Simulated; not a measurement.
# Y4Zr2, HSE06: a self-consistent calculation at fixed positions

Program: an electronic-structure code (development build), plane waves with its own PAW datasets. The cell is a known structure type with other elements put in, then strained and with its atoms displaced. It was generated, and needn't be a real material.

## Input

Lengths are in Å, energies in eV and positions fractional. Keys for the starting density, mixing and convergence are left out.

```yaml
crystal:
  lattice:
    - [-0.028808, 4.222233, 4.250927]
    - [4.131629, 0.024776, 4.197343]
    - [4.176445, 4.213466, -0.020041]
  atoms:
    - { symbol: "Y", position: [0.623147, 0.61471, 0.628732] }
    - { symbol: "Y", position: [0.124318, 0.627649, 0.624144] }
    - { symbol: "Y", position: [0.625365, 0.629722, 0.11228] }
    - { symbol: "Y", position: [0.620031, 0.119577, 0.631301] }
    - { symbol: Zr, position: [0.994342, 0.00296, 0.007469] }
    - { symbol: Zr, position: [0.248758, 0.257484, 0.238846] }
kpoints:
  mp_grid: { grid: [2, 2, 2], shift: [0, 0, 0] }
magnetization:
  spin_polarized: false
scf:
  occupations: { method: fermi_dirac, width: 0.0786 }
hamiltonian:
  pseudopotentials: { kind: paw }
  xc: hse06
basis:
  ecutwfc: 420
```

## Result

The hybrid ran on the mesh above. Its free energy and density were then corrected to a 4×4×4 mesh, by adding the change that a PBE run showed between the two meshes.

- Free energy: -23771.4512 eV per cell, -3961.9085 eV per atom (its zero depends on the PAW datasets)
- Valence electrons: 68
- k-points at the start of the run: 8
- Spin: not polarised

Electrons near each atom are the smooth valence density's integral over a sphere (radii in Å: Y 1.40, Zr 1.40). The spheres may overlap, only waves up to 11 Å⁻¹ are summed, and the values aren't ionic charges.

| Atom | Electrons |
|---|---|
| Y 1 | 9.23 |
| Y 2 | 9.21 |
| Y 3 | 9.23 |
| Y 4 | 9.25 |
| Zr 5 | 9.78 |
| Zr 6 | 9.78 |

Long-wave Fourier components of the smooth valence density, as its integral over the cell times exp(-iG·r), in electrons:

| h k l | d, Å | Re | Im |
|---|---|---|---|
| 1 0 0 | 4.887 | -2.58 | 2.55 |
| 0 0 1 | 4.874 | -1.01 | 2.85 |
| 1 1 1 | 4.843 | -2.63 | -2.77 |
| 0 1 0 | 4.805 | -2.72 | 2.33 |
| 1 1 0 | 4.234 | -0.06 | 0.47 |
| 1 0 1 | 4.205 | -0.77 | -0.77 |
| 0 1 1 | 4.168 | -0.13 | -0.72 |
| 1 0 -1 | 2.997 | 11.6 | 1.08 |
| 2 1 1 | 2.996 | 11.7 | 0.47 |
| 0 1 -1 | 2.972 | 11.5 | 0.01 |
| 1 1 2 | 2.966 | 11.5 | -0.72 |
| 1 -1 0 | 2.954 | 11.5 | 0.38 |
| 1 2 1 | 2.944 | 11.5 | -1.27 |
| 2 1 0 | 2.565 | 11.0 | 10.8 |

This state isn't known to be the ground state.
